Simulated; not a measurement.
# Cd2Ti2O6, r2SCAN: a self-consistent calculation at fixed positions

Program: an electronic-structure code (development build), plane waves with its own PAW datasets. The cell matches entry 1010902 of the Crystallography Open Database, at 1.009 times its volume per atom.

## Input

Lengths are in Å, energies in eV and positions fractional. Keys for the starting density, mixing and convergence are left out.

```yaml
crystal:
  lattice:
    - [3.76146116, 3.76146116, 0.0]
    - [0.0, 3.76146116, 3.76146116]
    - [3.76146116, 0.0, 3.76146116]
  atoms:
    - { symbol: Cd, position: [0.0, 0.0, 0.0] }
    - { symbol: Cd, position: [0.5, 0.5, 0.5] }
    - { symbol: Ti, position: [0.25, 0.25, 0.25] }
    - { symbol: Ti, position: [0.75, 0.75, 0.75] }
    - { symbol: O, position: [0.25, 0.75, 0.75] }
    - { symbol: O, position: [0.75, 0.25, 0.25] }
    - { symbol: O, position: [0.25, 0.75, 0.25] }
    - { symbol: O, position: [0.75, 0.25, 0.75] }
    - { symbol: O, position: [0.25, 0.25, 0.75] }
    - { symbol: O, position: [0.75, 0.75, 0.25] }
kpoints:
  mp_grid: { grid: [4, 4, 4], shift: [0.0, 0.0, 0.0] }
magnetization:
  spin_polarized: true
scf:
  occupations: { method: fermi_dirac }
hamiltonian:
  pseudopotentials: { kind: paw }
  xc: r2scan
basis:
  ecutwfc: 500
```

## Result

- Free energy: -24943.1821 eV per cell, -2494.3182 eV per atom (its zero depends on the PAW datasets)
- Energy extrapolated to zero smearing: -24943.0640 eV per cell
- Valence electrons: 100
- k-points at the start of the run: 36 (the crystal's symmetry wasn't imposed)
- Spin: collinear
- Total spin moment of the cell: about 0.0 μB

Electrons near each atom are the smooth valence density's integral over a sphere (radii in Å: Cd 1.40, Ti 1.40, O 0.95). The spheres may overlap, only waves up to 11 Å⁻¹ are summed, and the values aren't ionic charges. The spin moments are the program's own, from other spheres that don't overlap.

| Atom | Electrons | Spin moment, μB |
|---|---|---|
| Cd 1 | 20.82 | 0.00 |
| Cd 2 | 20.82 | 0.00 |
| Ti 3 | 10.23 | -1.31 |
| Ti 4 | 10.23 | 1.31 |
| O 5 | 5.82 | 0.00 |
| O 6 | 5.82 | 0.00 |
| O 7 | 5.82 | 0.00 |
| O 8 | 5.82 | 0.00 |
| O 9 | 5.82 | 0.00 |
| O 10 | 5.82 | 0.00 |

Long-wave Fourier components of the smooth valence density, as the integral over the cell of the density times exp(-iG·r), in electrons:

| h k l | d, Å | Re | Im |
|---|---|---|---|
| 1 0 1 | 3.761 | 23.8 | 0.00 |
| 0 1 1 | 3.761 | 23.8 | 0.00 |
| 1 1 0 | 3.761 | 23.8 | 0.00 |
| 2 1 1 | 2.660 | 29.2 | 0.00 |
| 0 1 -1 | 2.660 | 29.2 | 0.00 |
| 1 0 -1 | 2.660 | 29.2 | 0.00 |
| 1 1 2 | 2.660 | 29.2 | 0.00 |
| 1 2 1 | 2.660 | 29.2 | 0.00 |
| 1 -1 0 | 2.660 | 29.2 | 0.00 |
| 2 0 0 | 2.172 | -10.6 | 0.00 |
| 2 2 2 | 2.172 | -10.6 | 0.00 |
| 0 0 2 | 2.172 | -10.6 | 0.00 |
| 0 2 0 | 2.172 | -10.6 | 0.00 |
| 2 0 2 | 1.881 | 43.0 | 0.00 |

This state isn't known to be the ground state.
